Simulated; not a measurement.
# Cu2Yb2Si2, r2SCAN: a self-consistent calculation at fixed positions

Program: an electronic-structure code (development build), plane waves with its own PAW datasets. The cell is a known structure type with other elements put in, at an estimated volume. It was generated, and needn't be a real material.

## Input

Lengths are in Å, energies in eV and positions fractional. Keys for the starting density, mixing and convergence are left out.

```yaml
crystal:
  lattice:
    - [2.075105, 3.594183, 0.0]
    - [-2.075105, 3.594183, 0.0]
    - [0.0, 0.0, 6.933105]
  atoms:
    - { symbol: Cu, position: [0.3333, 0.3334, 0.7119] }
    - { symbol: Cu, position: [0.6666, 0.6667, 0.2119] }
    - { symbol: Yb, position: [0.0, 0.0, 0.0] }
    - { symbol: Yb, position: [0.0, 0.0, 0.5] }
    - { symbol: Si, position: [0.3333, 0.3334, 0.2752] }
    - { symbol: Si, position: [0.6666, 0.6667, 0.7752] }
kpoints:
  mp_grid: { grid: [5, 5, 3], shift: [0.0, 0.0, 0.0] }
magnetization:
  spin_polarized: false
scf:
  occupations: { method: fermi_dirac }
  lower_state_search: standard
hamiltonian:
  pseudopotentials: { kind: paw }
  xc: r2scan
basis:
  ecutwfc: 500
```

## Result

- Free energy: -42155.5147 eV per cell, -7025.9191 eV per atom (its zero depends on the PAW datasets)
- Energy extrapolated to zero smearing: -42155.3567 eV per cell
- Valence electrons: 94
- k-points at the start of the run: 24
- Spin: not polarised

Electrons near each atom are the smooth valence density's integral over a sphere (radii in Å: Cu 1.40, Yb 1.40, Si 1.40). The spheres may overlap, only waves up to 11 Å⁻¹ are summed, and the values aren't ionic charges.

| Atom | Electrons |
|---|---|
| Cu 1 | 18.85 |
| Cu 2 | 18.85 |
| Yb 3 | 22.16 |
| Yb 4 | 22.16 |
| Si 5 | 3.48 |
| Si 6 | 3.48 |

Long-wave Fourier components of the smooth valence density, as its integral over the cell times exp(-iG·r), in electrons:

| h k l | d, Å | Re | Im |
|---|---|---|---|
| 0 1 0 | 3.594 | 18.7 | 0.01 |
| 1 0 0 | 3.594 | 18.7 | -0.01 |
| 1 1 0 | 3.594 | 18.8 | 0.00 |
| 0 0 2 | 3.467 | 5.06 | -13.3 |
| 0 1 1 | 3.191 | 23.0 | 6.55 |
| 0 1 -1 | 3.191 | -23.0 | 6.56 |
| 1 0 1 | 3.191 | 23.0 | 6.56 |
| 1 0 -1 | 3.191 | -23.0 | 6.55 |
| 1 1 1 | 3.191 | -23.0 | -6.56 |
| 1 1 -1 | 3.191 | 23.0 | -6.56 |
| 0 1 2 | 2.495 | 41.2 | 5.91 |
| 0 1 -2 | 2.495 | 41.2 | -5.91 |
| 1 0 2 | 2.495 | 41.2 | 5.91 |
| 1 0 -2 | 2.495 | 41.2 | -5.91 |

This state isn't known to be the ground state.
